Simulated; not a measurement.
# Mg2Na2Sb2, PBE: a self-consistent calculation at fixed positions

Program: an electronic-structure code (development build), plane waves with its own PAW datasets. The cell is strained, with displaced atoms. It was generated, and needn't be a real material.

## Input

Lengths are in Å, energies in eV and positions fractional. Keys for the starting density, mixing and convergence are left out.

```yaml
crystal:
  lattice:
    - [4.709643, 0.01471, -0.00781]
    - [0.01471, 4.748464, -0.005526]
    - [-0.012823, -0.009074, 7.788681]
  atoms:
    - { symbol: Mg, position: [0.955902, 0.965256, 0.02269] }
    - { symbol: Mg, position: [0.548306, 0.469024, 0.988683] }
    - { symbol: Na, position: [0.520078, 0.946621, 0.628219] }
    - { symbol: Na, position: [0.956655, 0.597659, 0.395214] }
    - { symbol: Sb, position: [0.497005, 0.076002, 0.224401] }
    - { symbol: Sb, position: [0.014718, 0.495309, 0.736211] }
kpoints:
  mp_grid: { grid: [4, 4, 3], shift: [0.5, 0.0, 0.0] }
magnetization:
  spin_polarized: false
scf:
  occupations: { method: fermi_dirac }
  lower_state_search: "off"
hamiltonian:
  pseudopotentials: { kind: paw }
  xc: pbe
basis:
  ecutwfc: 420
```

## Result

- Free energy: -19791.4777 eV per cell, -3298.5796 eV per atom (its zero depends on the PAW datasets)
- Energy extrapolated to zero smearing: -19791.4755 eV per cell
- Valence electrons: 68
- k-points at the start of the run: 24
- Spin: not polarised

Electrons near each atom are the smooth valence density's integral over a sphere (radii in Å: Mg 1.40, Na 1.40, Sb 1.40). The spheres may overlap, only waves up to 11 Å⁻¹ are summed, and the values aren't ionic charges.

| Atom | Electrons |
|---|---|
| Mg 1 | 8.84 |
| Mg 2 | 8.89 |
| Na 3 | 8.21 |
| Na 4 | 8.28 |
| Sb 5 | 13.21 |
| Sb 6 | 13.14 |

Long-wave Fourier components of the smooth valence density, as the integral over the cell of the density times exp(-iG·r), in electrons:

| h k l | d, Å | Re | Im |
|---|---|---|---|
| 0 0 1 | 7.789 | 6.97 | 0.44 |
| 0 1 0 | 4.748 | -0.39 | 1.28 |
| 1 0 0 | 4.710 | -0.23 | 6.52 |
| 0 1 -1 | 4.059 | 5.90 | 8.05 |
| 0 1 1 | 4.050 | -1.14 | -19.4 |
| 1 0 -1 | 4.036 | -4.78 | -8.28 |
| 1 0 1 | 4.024 | -1.77 | 13.0 |
| 0 0 2 | 3.894 | -4.11 | -6.63 |
| 1 1 0 | 3.354 | -17.8 | 8.53 |
| 1 -1 0 | 3.333 | -14.8 | -8.82 |
| 1 1 -1 | 3.085 | 16.0 | 4.63 |
| 1 1 1 | 3.076 | 28.6 | 0.14 |
| 1 -1 -1 | 3.065 | 30.6 | 1.65 |
| 1 -1 1 | 3.064 | 9.93 | -5.11 |

This state isn't known to be the ground state.
